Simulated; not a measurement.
# Al4Hg2Se8, a composed functional: a self-consistent calculation at fixed positions

Program: an electronic-structure code (development build), plane waves with its own PAW datasets. The cell is strained, with displaced atoms. It was generated, and needn't be a real material.

## Input

Lengths are in Å, energies in eV and positions fractional. Keys for the starting density, mixing and convergence are left out.

```yaml
crystal:
  lattice:
    - [-2.947178, 8.056853, 5.195045]
    - [5.665777, -0.078984, 0.00445]
    - [2.78921, 2.639707, -5.2058]
  atoms:
    - { symbol: Al, position: [0.371642, 0.246237, 0.869322] }
    - { symbol: Al, position: [0.875348, 0.242806, 0.380141] }
    - { symbol: Hg, position: [0.001134, 0.003052, 0.999081] }
    - { symbol: Hg, position: [0.494579, 0.99747, 0.495596] }
    - { symbol: Se, position: [0.212012, 0.408925, 0.930757] }
    - { symbol: Se, position: [0.696963, 0.41353, 0.427304] }
    - { symbol: Se, position: [0.304226, 0.155066, 0.569432] }
    - { symbol: Se, position: [0.787121, 0.141646, 0.050695] }
    - { symbol: Se, position: [0.444404, 0.867421, 0.163053] }
    - { symbol: Se, position: [0.92615, 0.878905, 0.661139] }
    - { symbol: Se, position: [0.058656, 0.60023, 0.328569] }
    - { symbol: Se, position: [0.56574, 0.590133, 0.860575] }
    - { symbol: Al, position: [0.252705, 0.496391, 0.251977] }
    - { symbol: Al, position: [0.747527, 0.487953, 0.764008] }
kpoints:
  mp_grid: { grid: [2, 4, 3], shift: [0.0, 0.5, 0.5] }
magnetization:
  spin_polarized: false
scf:
  occupations: { method: cold, width: 0.0218 }
  lower_state_search: "off"
hamiltonian:
  pseudopotentials: { kind: paw }
  xc: { exchange: slater, correlation: lda }
basis:
  ecutwfc: 420
```

## Result

- Free energy: -72169.9897 eV per cell, -5154.9993 eV per atom (its zero depends on the PAW datasets)
- Energy extrapolated to zero smearing: -72169.9897 eV per cell
- Valence electrons: 180
- k-points at the start of the run: 12
- Spin: not polarised

Electrons near each atom are the smooth valence density's integral over a sphere (radii in Å: Al 1.40, Hg 1.40, Se 1.40). The spheres may overlap, only waves up to 11 Å⁻¹ are summed, and the values aren't ionic charges.

| Atom | Electrons |
|---|---|
| Al 1 | 2.83 |
| Al 2 | 2.64 |
| Hg 3 | 18.78 |
| Hg 4 | 18.76 |
| Se 5 | 15.31 |
| Se 6 | 15.23 |
| Se 7 | 15.42 |
| Se 8 | 15.32 |
| Se 9 | 15.25 |
| Se 10 | 15.36 |
| Se 11 | 15.28 |
| Se 12 | 15.22 |
| Al 13 | 2.60 |
| Al 14 | 2.75 |

Long-wave Fourier components of the smooth valence density, as its integral over the cell times exp(-iG·r), in electrons:

| h k l | d, Å | Re | Im |
|---|---|---|---|
| 1 0 0 | 9.505 | -3.45 | 1.51 |
| 0 0 1 | 5.827 | 3.02 | -0.66 |
| 1 0 -1 | 5.205 | 17.0 | -0.03 |
| 0 1 0 | 4.979 | 19.6 | -4.80 |
| 1 -1 -1 | 4.972 | 22.1 | -3.35 |
| 1 -1 0 | 4.925 | 2.68 | 0.19 |
| 0 1 1 | 4.812 | 2.23 | 2.27 |
| 1 0 1 | 4.760 | 19.7 | -0.03 |
| 2 0 0 | 4.752 | 21.9 | 4.29 |
| 2 -1 -1 | 4.087 | 1.74 | -4.88 |
| 1 1 0 | 4.029 | -0.42 | 2.09 |
| 2 -1 0 | 3.945 | 31.4 | -2.73 |
| 2 0 -1 | 3.878 | 3.35 | 0.43 |
| 1 1 1 | 3.833 | 30.3 | 2.16 |

This state isn't known to be the ground state.
